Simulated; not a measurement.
# O8Lu2V2, r2SCAN: a self-consistent calculation at fixed positions

Program: an electronic-structure code (development build), plane waves with its own PAW datasets. The cell is strained, with displaced atoms. It was generated, and needn't be a real material.

## Input

Lengths are in Å, energies in eV and positions fractional. Keys for the starting density, mixing and convergence are left out.

```yaml
crystal:
  lattice:
    - [-3.72634459, 3.62733834, 3.37931134]
    - [3.46205486, -3.37020647, 2.78881612]
    - [3.72379857, 3.36766046, -3.08811677]
  atoms:
    - { symbol: O, position: [0.54414312, 0.34242627, 0.20113952] }
    - { symbol: O, position: [0.0910775, 0.40511794, 0.30110238] }
    - { symbol: O, position: [0.16840911, 0.34404457, 0.81944523] }
    - { symbol: O, position: [0.09905522, 0.79434745, 0.68401339] }
    - { symbol: O, position: [0.21378843, 0.90379036, 0.31406483] }
    - { symbol: O, position: [0.65138492, 0.46573231, 0.81647905] }
    - { symbol: O, position: [0.58074379, 0.87944305, 0.69592219] }
    - { symbol: O, position: [0.64610642, 0.84085778, 0.17417121] }
    - { symbol: Lu, position: [0.00054007, 0.99853142, 0.99641957] }
    - { symbol: Lu, position: [0.75328209, 0.25270908, 0.49963506] }
    - { symbol: V, position: [0.49190175, 0.49634754, 0.99652287] }
    - { symbol: V, position: [0.25108108, 0.74268712, 0.49092211] }
kpoints:
  mp_grid: { grid: [4, 4, 4], shift: [0.0, 0.0, 0.0] }
magnetization:
  spin_polarized: false
scf:
  occupations: { method: fermi_dirac }
  lower_state_search: "off"
hamiltonian:
  pseudopotentials: { kind: paw }
  xc: r2scan
basis:
  ecutwfc: 500
```

## Result

- Free energy: -39885.3752 eV per cell, -3323.7813 eV per atom (its zero depends on the PAW datasets)
- Energy extrapolated to zero smearing: -39885.3752 eV per cell
- Valence electrons: 124
- k-points at the start of the run: 36
- Spin: not polarised

Electrons near each atom are the smooth valence density's integral over a sphere (radii in Å: O 0.95, Lu 1.40, V 1.40). The spheres may overlap, only waves up to 11 Å⁻¹ are summed, and the values aren't ionic charges.

| Atom | Electrons |
|---|---|
| O 1 | 5.86 |
| O 2 | 5.93 |
| O 3 | 5.91 |
| O 4 | 5.74 |
| O 5 | 5.97 |
| O 6 | 5.77 |
| O 7 | 5.81 |
| O 8 | 5.89 |
| Lu 9 | 22.82 |
| Lu 10 | 22.80 |
| V 11 | 16.14 |
| V 12 | 16.26 |

Long-wave Fourier components of the smooth valence density, as its integral over the cell times exp(-iG·r), in electrons:

| h k l | d, Å | Re | Im |
|---|---|---|---|
| 0 0 1 | 5.011 | 0.82 | -0.03 |
| 1 -1 0 | 4.988 | 0.48 | 0.35 |
| 1 0 -1 | 4.868 | 6.99 | -7.22 |
| 1 0 0 | 4.810 | 7.20 | 6.60 |
| 0 1 0 | 4.478 | 6.52 | -6.96 |
| 0 1 -1 | 4.428 | 8.86 | 6.81 |
| 1 -1 -1 | 3.583 | 61.3 | -1.77 |
| 1 -1 1 | 3.488 | 60.0 | 3.48 |
| 1 1 -1 | 3.068 | -1.99 | 1.02 |
| 2 -1 -1 | 2.964 | 1.94 | 1.88 |
| 2 -1 0 | 2.924 | 3.22 | -4.54 |
| 1 0 -2 | 2.877 | 2.75 | 2.91 |
| 1 0 1 | 2.841 | 2.39 | -3.27 |
| 0 1 1 | 2.791 | 2.84 | 3.08 |

This state isn't known to be the ground state.
